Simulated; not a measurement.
# Sr2Pd2Sn6Ag3SI, a composed functional: a self-consistent calculation at fixed positions

Program: an electronic-structure code (development build), plane waves with its own PAW datasets. The cell is a stack of two films. It was generated, and needn't be a real material.

## Input

Lengths are in Å, energies in eV and positions fractional. Keys for the starting density, mixing and convergence are left out.

```yaml
crystal:
  lattice:
    - [4.900479, 0.092405, 0.010585]
    - [0.092405, 4.840044, -0.041666]
    - [0.036719, -0.144541, 16.762268]
  atoms:
    - { symbol: Sr, position: [0.940182, 0.990067, 0.203718] }
    - { symbol: Sr, position: [0.489784, 0.443371, 0.544835] }
    - { symbol: Pd, position: [0.472114, 0.47264, 0.117471] }
    - { symbol: Pd, position: [0.974795, 0.986445, 0.432838] }
    - { symbol: Sn, position: [0.437157, 0.981978, 0.053968] }
    - { symbol: Sn, position: [0.941542, 0.484653, 0.392013] }
    - { symbol: Sn, position: [0.935556, 0.542284, 0.049514] }
    - { symbol: Sn, position: [0.459234, 0.021774, 0.379098] }
    - { symbol: Sn, position: [0.513039, 0.499464, 0.260006] }
    - { symbol: Sn, position: [0.024344, 0.994435, 0.593563] }
    - { symbol: Ag, position: [0.38523, 0.267677, 0.855139] }
    - { symbol: Ag, position: [0.258104, 0.761257, 0.754262] }
    - { symbol: Ag, position: [0.920246, 0.632604, 0.895075] }
    - { symbol: S, position: [0.368294, 0.784662, 0.893246] }
    - { symbol: I, position: [0.94788, 0.15415, 0.760615] }
kpoints:
  mp_grid: { grid: [4, 4, 1], shift: [0.0, 0.5, 0.5] }
magnetization:
  spin_polarized: false
scf:
  occupations: { method: cold, width: 0.0671 }
  lower_state_search: "off"
hamiltonian:
  pseudopotentials: { kind: paw }
  xc: { exchange: r2scan, correlation: pbe }
basis:
  ecutwfc: 500
```

## Result

- Free energy: -88554.6964 eV per cell, -5903.6464 eV per atom (its zero depends on the PAW datasets)
- Energy extrapolated to zero smearing: -88554.6963 eV per cell
- Valence electrons: 220
- k-points at the start of the run: 8
- Spin: not polarised

Electrons near each atom are the smooth valence density's integral over a sphere (radii in Å: Sr 1.40, Pd 1.40, Sn 1.40, Ag 1.40, S 1.32, I 1.40). The spheres may overlap, only waves up to 11 Å⁻¹ are summed, and the values aren't ionic charges.

| Atom | Electrons |
|---|---|
| Sr 1 | 8.00 |
| Sr 2 | 7.99 |
| Pd 3 | 17.56 |
| Pd 4 | 17.58 |
| Sn 5 | 12.17 |
| Sn 6 | 12.33 |
| Sn 7 | 12.26 |
| Sn 8 | 12.28 |
| Sn 9 | 12.34 |
| Sn 10 | 12.20 |
| Ag 11 | 18.09 |
| Ag 12 | 18.25 |
| Ag 13 | 18.15 |
| S 14 | 5.55 |
| I 15 | 15.28 |

Long-wave Fourier components of the smooth valence density, as its integral over the cell times exp(-iG·r), in electrons:

| h k l | d, Å | Re | Im |
|---|---|---|---|
| 0 0 1 | 16.760 | 16.0 | 6.59 |
| 0 0 2 | 8.380 | -3.09 | 28.9 |
| 0 0 3 | 5.587 | -22.8 | -37.0 |
| 1 0 0 | 4.898 | 10.3 | -15.4 |
| 0 1 0 | 4.837 | -1.94 | 3.67 |
| 1 0 1 | 4.707 | -1.10 | 17.5 |
| 1 0 -1 | 4.695 | -43.4 | -28.5 |
| 0 1 -1 | 4.669 | -29.4 | -5.49 |
| 0 1 1 | 4.626 | -35.2 | 20.1 |
| 1 0 2 | 4.237 | 8.27 | 28.0 |
| 0 1 -2 | 4.221 | -1.16 | 0.57 |
| 1 0 -2 | 4.220 | 8.34 | -1.50 |
| 0 0 4 | 4.190 | -24.8 | -15.9 |
| 0 1 2 | 4.158 | 1.49 | 7.43 |

This state isn't known to be the ground state.
